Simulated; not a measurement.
# Bi4Nd2Au2, r2SCAN +U: a self-consistent calculation at fixed positions

Program: an electronic-structure code (development build), plane waves with its own PAW datasets. The cell matches entry 1561800 of the Crystallography Open Database, at 0.974 times its volume per atom.

## Input

Lengths are in Å, energies in eV and positions fractional. Keys for the starting density, mixing and convergence are left out.

```yaml
crystal:
  lattice:
    - [4.56217, 0.0, 0.0]
    - [0.0, 4.56217, 0.0]
    - [0.0, 0.0, 9.773671]
  atoms:
    - { symbol: Bi, position: [0.25, 0.25, 0.8174] }
    - { symbol: Bi, position: [0.75, 0.75, 0.1826] }
    - { symbol: Nd, position: [0.75, 0.75, 0.7617] }
    - { symbol: Nd, position: [0.25, 0.25, 0.2383] }
    - { symbol: Bi, position: [0.75, 0.25, 0.5] }
    - { symbol: Bi, position: [0.25, 0.75, 0.5] }
    - { symbol: Au, position: [0.75, 0.25, 0.0] }
    - { symbol: Au, position: [0.25, 0.75, 0.0] }
kpoints:
  mp_grid: { grid: [4, 4, 2], shift: [0.5, 0.5, 0.0] }
magnetization:
  spin_polarized: false
scf:
  occupations: { method: methfessel_paxton, width: 0.0224 }
hamiltonian:
  pseudopotentials: { kind: paw }
  xc: r2scan
  hubbard:
    projectors: all-electron-ortho-atomic
    sites: [{ species: Nd, l: f, u: 5.53, j: 0.84 }]
basis:
  ecutwfc: 500
```

## Result

- Free energy: -90657.3966 eV per cell, -11332.1746 eV per atom (its zero depends on the PAW datasets)
- Energy extrapolated to zero smearing: -90657.3967 eV per cell
- Valence electrons: 126
- k-points at the start of the run: 16 (the crystal's symmetry wasn't imposed)
- Spin: not polarised

Electrons near each atom are the smooth valence density's integral over a sphere (radii in Å: Bi 1.40, Nd 1.40, Au 1.40). The spheres may overlap, only waves up to 11 Å⁻¹ are summed, and the values aren't ionic charges.

| Atom | Electrons |
|---|---|
| Bi 1 | 12.98 |
| Bi 2 | 12.98 |
| Nd 3 | 11.61 |
| Nd 4 | 11.61 |
| Bi 5 | 12.92 |
| Bi 6 | 12.92 |
| Au 7 | 17.95 |
| Au 8 | 17.95 |

Eigenvalues of the Hubbard occupation matrices (for one spin):

- Nd 3 4f: 0.00 0.00 0.00 0.01 0.01 0.83 0.94
- Nd 4 4f: 0.00 0.00 0.00 0.01 0.01 0.83 0.94

Long-wave Fourier components of the smooth valence density, as its integral over the cell times exp(-iG·r), in electrons:

| h k l | d, Å | Re | Im |
|---|---|---|---|
| 0 0 1 | 9.774 | 21.6 | 0.00 |
| 0 0 2 | 4.887 | 19.1 | 0.00 |
| 0 1 1 | 4.134 | 0.96 | 0.00 |
| 0 1 -1 | 4.134 | -0.96 | 0.00 |
| 1 0 1 | 4.134 | 0.96 | 0.00 |
| 1 0 -1 | 4.134 | -0.96 | 0.00 |
| 0 1 2 | 3.335 | 11.0 | 0.00 |
| 0 1 -2 | 3.335 | -11.0 | 0.00 |
| 1 0 2 | 3.335 | 11.0 | 0.00 |
| 1 0 -2 | 3.335 | -11.0 | 0.00 |
| 0 0 3 | 3.258 | -11.7 | 0.00 |
| 1 1 0 | 3.226 | 10.7 | 0.00 |
| 1 -1 0 | 3.226 | -10.7 | 0.00 |
| 1 1 1 | 3.063 | 0.12 | -0.02 |

This state isn't known to be the ground state.
